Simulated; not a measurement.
# S6Ag6Cu6, a composed functional: a self-consistent calculation at fixed positions

Program: an electronic-structure code (development build), plane waves with its own PAW datasets. The cell is a slab in vacuum. It was generated, and needn't be a real material.

## Input

Lengths are in Å, energies in eV and positions fractional. Keys for the starting density, mixing and convergence are left out.

```yaml
crystal:
  lattice:
    - [4.14296, 0.0, 0.0]
    - [2.044633, -8.646085, 0.0]
    - [0.0, 0.0, 21.577511]
  atoms:
    - { symbol: S, position: [0.555963, 0.684724, 0.082621] }
    - { symbol: S, position: [0.132165, 0.551154, 0.226282] }
    - { symbol: S, position: [0.667366, 0.451004, 0.391224] }
    - { symbol: S, position: [0.899365, 0.164437, 0.0933] }
    - { symbol: S, position: [0.511371, 0.040105, 0.246551] }
    - { symbol: S, position: [0.030205, 0.917991, 0.393748] }
    - { symbol: Ag, position: [0.724585, 0.929171, 0.09562] }
    - { symbol: Ag, position: [0.292258, 0.794738, 0.232539] }
    - { symbol: Ag, position: [0.871643, 0.6476, 0.380146] }
    - { symbol: Ag, position: [0.001259, 0.490147, 0.01833] }
    - { symbol: Ag, position: [0.560285, 0.374107, 0.166703] }
    - { symbol: Ag, position: [0.148155, 0.212743, 0.321187] }
    - { symbol: Cu, position: [0.059289, 0.645528, 0.129542] }
    - { symbol: Cu, position: [0.631645, 0.53047, 0.279736] }
    - { symbol: Cu, position: [0.229495, 0.397297, 0.437255] }
    - { symbol: Cu, position: [0.394827, 0.187026, 0.05095] }
    - { symbol: Cu, position: [0.999007, 0.082649, 0.187871] }
    - { symbol: Cu, position: [0.560774, 0.995845, 0.337522] }
kpoints:
  mp_grid: { grid: [5, 2, 1], shift: [0.0, 0.5, 0.0] }
magnetization:
  spin_polarized: false
scf:
  occupations: { method: fermi_dirac }
  lower_state_search: "off"
hamiltonian:
  pseudopotentials: { kind: paw }
  xc: { exchange: r2scan, correlation: pbesol }
basis:
  ecutwfc: 500
```

## Result

- Free energy: -90938.4238 eV per cell, -5052.1347 eV per atom (its zero depends on the PAW datasets)
- Energy extrapolated to zero smearing: -90938.3585 eV per cell
- Valence electrons: 264
- k-points at the start of the run: 5
- Spin: not polarised

Electrons near each atom are the smooth valence density's integral over a sphere (radii in Å: S 1.32, Ag 1.40, Cu 1.40). The spheres may overlap, only waves up to 11 Å⁻¹ are summed, and the values aren't ionic charges.

| Atom | Electrons |
|---|---|
| S 1 | 5.38 |
| S 2 | 5.53 |
| S 3 | 5.61 |
| S 4 | 5.57 |
| S 5 | 5.64 |
| S 6 | 5.21 |
| Ag 7 | 18.15 |
| Ag 8 | 18.04 |
| Ag 9 | 18.24 |
| Ag 10 | 17.83 |
| Ag 11 | 17.97 |
| Ag 12 | 17.99 |
| Cu 13 | 18.70 |
| Cu 14 | 18.47 |
| Cu 15 | 18.32 |
| Cu 16 | 18.49 |
| Cu 17 | 18.59 |
| Cu 18 | 18.99 |

Long-wave Fourier components of the smooth valence density, as its integral over the cell times exp(-iG·r), in electrons:

| h k l | d, Å | Re | Im |
|---|---|---|---|
| 0 0 1 | 21.578 | 32.8 | -182 |
| 0 0 2 | 10.789 | -28.3 | -15.7 |
| 0 1 0 | 8.646 | -18.0 | -8.54 |
| 0 1 1 | 8.026 | 9.78 | -1.51 |
| 0 1 -1 | 8.026 | 6.34 | -3.64 |
| 0 0 3 | 7.192 | 19.3 | -48.2 |
| 0 1 2 | 6.747 | -17.4 | -27.7 |
| 0 1 -2 | 6.747 | -22.3 | -1.94 |
| 0 1 3 | 5.529 | -5.95 | 0.17 |
| 0 1 -3 | 5.529 | 7.65 | -16.8 |
| 0 0 4 | 5.394 | -25.9 | -17.3 |
| 0 1 4 | 4.577 | -20.5 | -36.6 |
| 0 1 -4 | 4.577 | -10.8 | 14.2 |
| 0 2 0 | 4.323 | 30.2 | -20.7 |

This state isn't known to be the ground state.
